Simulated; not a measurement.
# O, LDA: a self-consistent calculation at fixed positions

Program: an electronic-structure code (development build), plane waves with its own PAW datasets. The system is an isolated atom, molecule or cluster in a periodic box.

## Input

Lengths are in Å, energies in eV and positions fractional. Keys for the starting density, mixing and convergence are left out.

```yaml
crystal:
  lattice:
    - [10.770165, 0.0, 0.0]
    - [0.0, 8.475896, 0.0]
    - [0.0, 0.0, 10.627257]
  atoms:
    - { symbol: O, position: [0.841083, 0.221294, 0.781169] }
kpoints:
  mp_grid: { grid: [1, 1, 1], shift: [0.0, 0.0, 0.0] }
magnetization:
  spin_polarized: false
scf:
  occupations: { method: fermi_dirac }
  lower_state_search: "off"
hamiltonian:
  pseudopotentials: { kind: paw }
  xc: lda
basis:
  ecutwfc: 420
```

## Result

- Free energy: -547.3494 eV per cell, -547.3494 eV per atom (its zero depends on the PAW datasets)
- Energy extrapolated to zero smearing: -547.1584 eV per cell
- Valence electrons: 6
- k-points at the start of the run: 1
- Spin: not polarised

Electrons near each atom are the smooth valence density's integral over a sphere (radii in Å: O 0.95). The spheres may overlap, only waves up to 11 Å⁻¹ are summed, and the values aren't ionic charges.

| Atom | Electrons |
|---|---|
| O 1 | 4.99 |

Long-wave Fourier components of the smooth valence density, as its integral over the cell times exp(-iG·r), in electrons:

| h k l | d, Å | Re | Im |
|---|---|---|---|
| 1 0 0 | 10.770 | 3.15 | 4.89 |
| 0 0 1 | 10.627 | 1.13 | 5.70 |
| 0 1 0 | 8.476 | 1.02 | -5.62 |
| 1 0 1 | 7.565 | -4.05 | 3.92 |
| 1 0 -1 | 7.565 | 5.24 | -2.07 |
| 1 1 0 | 6.661 | 5.12 | -2.12 |
| 1 -1 0 | 6.661 | -4.05 | 3.79 |
| 0 1 1 | 6.626 | 5.54 | -0.09 |
| 0 1 -1 | 6.626 | -5.15 | -2.03 |
| 1 1 1 | 5.644 | 2.98 | 4.47 |
| 1 1 -1 | 5.644 | -1.05 | -5.27 |
| 1 -1 1 | 5.644 | -4.37 | -3.13 |
| 1 -1 -1 | 5.644 | 2.84 | 4.56 |
| 2 0 0 | 5.385 | -2.20 | 4.84 |

This state isn't known to be the ground state.
